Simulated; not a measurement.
# Br2Fe2O2, r2SCAN50: a self-consistent calculation at fixed positions

Program: an electronic-structure code (development build), plane waves with its own PAW datasets. The cell is a known structure type with other elements put in, at an estimated volume. It was generated, and needn't be a real material.

## Input

Lengths are in Å, energies in eV and positions fractional. Keys for the starting density, mixing and convergence are left out.

```yaml
crystal:
  lattice:
    - [3.52163133, 0.0, 0.0]
    - [0.0, 3.52163133, 0.0]
    - [0.0, 0.0, 8.0810516]
  atoms:
    - { symbol: Br, position: [0.25, 0.25, 0.649] }
    - { symbol: Br, position: [0.75, 0.75, 0.351] }
    - { symbol: Fe, position: [0.25, 0.25, 0.206], spin: 4.0 }
    - { symbol: Fe, position: [0.75, 0.75, 0.794], spin: 4.0 }
    - { symbol: O, position: [0.75, 0.25, 0.0] }
    - { symbol: O, position: [0.25, 0.75, 0.0] }
kpoints:
  mp_grid: { grid: [5, 5, 3], shift: [0, 0, 0] }
magnetization:
  spin_polarized: true
scf:
  occupations: { method: fermi_dirac }
hamiltonian:
  pseudopotentials: { kind: paw }
  xc: r2scan50
basis:
  ecutwfc: 500
```

## Result

- Free energy: -15682.7476 eV per cell, -2613.7913 eV per atom (its zero depends on the PAW datasets)
- Energy extrapolated to zero smearing: -15682.7476 eV per cell
- Valence electrons: 58
- k-points at the start of the run: 12
- Spin: collinear
- Total spin moment of the cell: about 6.0 μB

Electrons near each atom are the smooth valence density's integral over a sphere (radii in Å: Br 1.40, Fe 1.40, O 0.95). The spheres may overlap, only waves up to 11 Å⁻¹ are summed, and the values aren't ionic charges. The spin moments are the program's own, from other spheres that don't overlap.

| Atom | Electrons | Spin moment, μB |
|---|---|---|
| Br 1 | 6.20 | 0.06 |
| Br 2 | 6.20 | 0.06 |
| Fe 3 | 14.66 | 3.73 |
| Fe 4 | 14.66 | 3.73 |
| O 5 | 5.41 | -0.94 |
| O 6 | 5.41 | -0.94 |

Long-wave Fourier components of the smooth valence density, as its integral over the cell times exp(-iG·r), in electrons:

| h k l | d, Å | Re | Im |
|---|---|---|---|
| 0 0 1 | 8.081 | 12.4 | 0.00 |
| 0 0 2 | 4.040 | -14.0 | 0.00 |
| 0 1 1 | 3.228 | -17.1 | 0.00 |
| 0 1 -1 | 3.228 | 17.1 | 0.00 |
| 1 0 1 | 3.228 | -17.2 | 0.00 |
| 1 0 -1 | 3.228 | 17.2 | 0.00 |
| 0 0 3 | 2.694 | -3.15 | 0.00 |
| 0 1 2 | 2.655 | -15.1 | 0.00 |
| 0 1 -2 | 2.655 | 15.1 | 0.00 |
| 1 0 2 | 2.655 | -15.2 | 0.00 |
| 1 0 -2 | 2.655 | 15.2 | 0.00 |
| 1 1 0 | 2.490 | -16.3 | 0.00 |
| 1 -1 0 | 2.490 | 16.3 | 0.00 |
| 1 1 1 | 2.380 | 3.90 | 0.00 |

This state isn't known to be the ground state. A hybrid can settle in a wrong state on a partly filled d or f shell, so these values are doubtful.
